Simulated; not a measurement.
# Nb2H4, a composed functional: a self-consistent calculation at fixed positions

Program: an electronic-structure code (development build), plane waves with its own PAW datasets. The cell is strained, with displaced atoms. It was generated, and needn't be a real material.

## Input

Lengths are in Å, energies in eV and positions fractional. Keys for the starting density, mixing and convergence are left out.

```yaml
crystal:
  lattice:
    - [-2.350918, 4.614763, 2.328862]
    - [2.300989, -0.003114, 2.28516]
    - [2.314675, 2.29766, -0.016799]
  atoms:
    - { symbol: Nb, position: [0.999108, 0.01227, 0.989674] }
    - { symbol: Nb, position: [0.5054, 0.505611, 0.953526] }
    - { symbol: H, position: [0.112249, 0.373864, 0.29723] }
    - { symbol: H, position: [0.631011, 0.888589, 0.275304] }
    - { symbol: H, position: [0.381467, 0.100315, 0.760496] }
    - { symbol: H, position: [0.863542, 0.605777, 0.767947] }
kpoints:
  mp_grid: { grid: [2, 4, 4], shift: [0, 0, 0] }
magnetization:
  spin_polarized: false
scf:
  occupations: { method: fermi_dirac }
hamiltonian:
  pseudopotentials: { kind: paw }
  xc: { preset: r2scan0, exx: 0.257 }
basis:
  ecutwfc: 500
```

## Result

The hybrid ran on the mesh above. Its free energy and density were then corrected to a 4×6×7 mesh, by adding the change that an r2SCAN run showed between the two meshes.

- Free energy: -9190.1105 eV per cell, -1531.6851 eV per atom (its zero depends on the PAW datasets)
- Valence electrons: 30
- k-points at the start of the run: 20
- Spin: not polarised

Electrons near each atom are the smooth valence density's integral over a sphere (radii in Å: Nb 1.40, H 0.66). The spheres may overlap, only waves up to 11 Å⁻¹ are summed, and the values aren't ionic charges.

| Atom | Electrons |
|---|---|
| Nb 1 | 11.38 |
| Nb 2 | 11.41 |
| H 3 | 0.75 |
| H 4 | 0.76 |
| H 5 | 0.75 |
| H 6 | 0.75 |

Long-wave Fourier components of the smooth valence density, as its integral over the cell times exp(-iG·r), in electrons:

| h k l | d, Å | Re | Im |
|---|---|---|---|
| 1 0 0 | 5.375 | 0.00 | 0.57 |
| 1 0 1 | 2.779 | 0.15 | -1.16 |
| 0 1 1 | 2.779 | 0.20 | -1.63 |
| 0 1 0 | 2.768 | 0.04 | -0.28 |
| 2 0 0 | 2.688 | 11.7 | -0.35 |
| 0 0 1 | 2.675 | 11.2 | 2.13 |
| 1 -1 0 | 2.654 | 11.2 | 0.51 |
| 1 1 1 | 2.649 | 11.7 | 1.22 |
| 1 -1 -1 | 2.320 | 7.25 | -1.58 |
| 1 1 0 | 2.304 | 7.29 | -0.82 |
| 2 0 1 | 2.303 | 7.20 | 1.69 |
| 1 0 -1 | 2.136 | 0.14 | 1.20 |
| 2 -1 0 | 2.119 | 0.03 | 0.62 |
| 2 1 1 | 2.110 | 0.07 | -0.57 |

This state isn't known to be the ground state.
